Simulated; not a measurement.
# CaO2H2, r2SCAN: a self-consistent calculation at fixed positions

Program: an electronic-structure code (development build), plane waves with its own PAW datasets. The cell is strained, with displaced atoms. It was generated, and needn't be a real material.

## Input

Lengths are in Å, energies in eV and positions fractional. Keys for the starting density, mixing and convergence are left out.

```yaml
crystal:
  lattice:
    - [1.8486, 3.190636, -0.015643]
    - [-3.695074, -0.001233, 0.020304]
    - [-0.027741, -0.008663, 5.032431]
  atoms:
    - { symbol: Ca, position: [0.020073, 0.018362, 0.999349] }
    - { symbol: O, position: [0.686757, 0.349947, 0.734845] }
    - { symbol: O, position: [0.317411, 0.680412, 0.253767] }
    - { symbol: H, position: [0.683275, 0.383188, 0.539682] }
    - { symbol: H, position: [0.352902, 0.660737, 0.442957] }
kpoints:
  mp_grid: { grid: [6, 6, 4], shift: [0.5, 0.0, 0.5] }
magnetization:
  spin_polarized: false
scf:
  occupations: { method: fermi_dirac }
  lower_state_search: "off"
hamiltonian:
  pseudopotentials: { kind: paw }
  xc: r2scan
basis:
  ecutwfc: 500
```

## Result

- Free energy: -2995.2500 eV per cell, -599.0500 eV per atom (its zero depends on the PAW datasets)
- Energy extrapolated to zero smearing: -2995.2500 eV per cell
- Valence electrons: 24
- k-points at the start of the run: 72
- Spin: not polarised

Electrons near each atom are the smooth valence density's integral over a sphere (radii in Å: Ca 1.40, O 0.95, H 0.66). The spheres may overlap, only waves up to 11 Å⁻¹ are summed, and the values aren't ionic charges.

| Atom | Electrons |
|---|---|
| Ca 1 | 8.38 |
| O 2 | 5.81 |
| O 3 | 5.84 |
| H 4 | 1.00 |
| H 5 | 1.05 |

Long-wave Fourier components of the smooth valence density, as the integral over the cell of the density times exp(-iG·r), in electrons:

| h k l | d, Å | Re | Im |
|---|---|---|---|
| 0 0 1 | 5.032 | 5.59 | -0.06 |
| 1 -1 0 | 3.198 | -0.04 | -0.53 |
| 0 1 0 | 3.196 | 0.38 | -0.12 |
| 1 0 0 | 3.190 | 1.52 | -0.64 |
| 1 -1 -1 | 2.713 | -1.38 | -0.38 |
| 0 1 1 | 2.708 | 13.4 | -1.08 |
| 1 0 -1 | 2.699 | 13.7 | -1.17 |
| 1 0 1 | 2.690 | -2.29 | -0.80 |
| 0 1 -1 | 2.689 | -1.58 | 0.25 |
| 1 -1 1 | 2.686 | 12.8 | 0.87 |
| 0 0 2 | 2.516 | -2.59 | -0.47 |
| 1 -1 -2 | 1.988 | 7.87 | -0.04 |
| 0 1 2 | 1.985 | 5.38 | -0.44 |
| 1 0 -2 | 1.979 | 4.69 | -0.49 |

This state isn't known to be the ground state.
